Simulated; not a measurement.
# Y2Sb6Ni2Mn4Pd4, a composed functional: a self-consistent calculation at fixed positions

Program: an electronic-structure code (development build), plane waves with its own PAW datasets. The cell is a stack of two films. It was generated, and needn't be a real material.

## Input

Lengths are in Å, energies in eV and positions fractional. Keys for the starting density, mixing and convergence are left out.

```yaml
crystal:
  lattice:
    - [4.593406, -0.01353, 0.03547]
    - [2.284986, 3.912084, 0.016575]
    - [0.18146, -0.006854, 23.606752]
  atoms:
    - { symbol: "Y", position: [0.72883, 0.349599, 0.129794] }
    - { symbol: "Y", position: [0.084317, 0.693188, 0.285716] }
    - { symbol: Sb, position: [0.050137, 0.692545, 0.040875] }
    - { symbol: Sb, position: [0.417988, 0.037027, 0.203451] }
    - { symbol: Ni, position: [0.378716, 0.055088, 0.081377] }
    - { symbol: Ni, position: [0.713259, 0.384356, 0.243694] }
    - { symbol: Mn, position: [0.847251, 0.563062, 0.466021] }
    - { symbol: Mn, position: [0.204601, 0.877331, 0.62473] }
    - { symbol: Mn, position: [0.550829, 0.207573, 0.783304] }
    - { symbol: Mn, position: [0.866577, 0.540537, 0.939151] }
    - { symbol: Pd, position: [0.545986, 0.193467, 0.427732] }
    - { symbol: Pd, position: [0.871644, 0.544733, 0.583002] }
    - { symbol: Pd, position: [0.181206, 0.917341, 0.745598] }
    - { symbol: Pd, position: [0.530584, 0.210404, 0.898353] }
    - { symbol: Sb, position: [0.19998, 0.880242, 0.388427] }
    - { symbol: Sb, position: [0.524493, 0.221046, 0.544688] }
    - { symbol: Sb, position: [0.861, 0.556818, 0.702681] }
    - { symbol: Sb, position: [0.198492, 0.87653, 0.858646] }
kpoints:
  mp_grid: { grid: [5, 5, 1], shift: [0.5, 0.5, 0.5] }
magnetization:
  spin_polarized: false
scf:
  occupations: { method: fermi_dirac, width: 0.0916 }
  lower_state_search: "off"
hamiltonian:
  pseudopotentials: { kind: paw }
  xc: { exchange: rpw86, correlation: vwn5 }
basis:
  ecutwfc: 420
```

## Result

- Free energy: -103297.7118 eV per cell, -5738.7618 eV per atom (its zero depends on the PAW datasets)
- Energy extrapolated to zero smearing: -103297.1080 eV per cell
- Valence electrons: 280
- k-points at the start of the run: 13
- Spin: not polarised

Electrons near each atom are the smooth valence density's integral over a sphere (radii in Å: Y 1.40, Sb 1.40, Ni 1.38, Mn 1.40, Pd 1.40). The spheres may overlap, only waves up to 11 Å⁻¹ are summed, and the values aren't ionic charges.

| Atom | Electrons |
|---|---|
| Y 1 | 8.94 |
| Y 2 | 8.98 |
| Sb 3 | 13.13 |
| Sb 4 | 13.28 |
| Ni 5 | 17.50 |
| Ni 6 | 17.66 |
| Mn 7 | 14.07 |
| Mn 8 | 14.04 |
| Mn 9 | 14.09 |
| Mn 10 | 14.01 |
| Pd 11 | 17.33 |
| Pd 12 | 17.34 |
| Pd 13 | 17.36 |
| Pd 14 | 17.27 |
| Sb 15 | 13.21 |
| Sb 16 | 13.07 |
| Sb 17 | 13.06 |
| Sb 18 | 13.10 |

Long-wave Fourier components of the smooth valence density, as its integral over the cell times exp(-iG·r), in electrons:

| h k l | d, Å | Re | Im |
|---|---|---|---|
| 0 0 1 | 23.605 | -6.49 | 14.2 |
| 0 0 2 | 11.802 | -0.34 | -2.85 |
| 0 0 3 | 7.868 | -18.9 | -0.99 |
| 0 0 4 | 5.901 | -0.42 | 8.07 |
| 0 0 5 | 4.721 | 2.78 | -20.3 |
| 1 0 0 | 3.973 | -10.3 | 3.36 |
| 1 1 0 | 3.952 | -7.17 | -2.51 |
| 0 0 6 | 3.934 | -85.2 | -14.1 |
| 1 0 1 | 3.927 | 1.02 | 2.80 |
| 0 1 0 | 3.919 | 6.83 | -10.1 |
| 1 0 -1 | 3.909 | -17.3 | -28.2 |
| 1 1 1 | 3.906 | -8.21 | 6.83 |
| 1 1 -1 | 3.890 | -3.46 | 1.29 |
| 0 1 -1 | 3.866 | 26.5 | -10.3 |

This state isn't known to be the ground state.
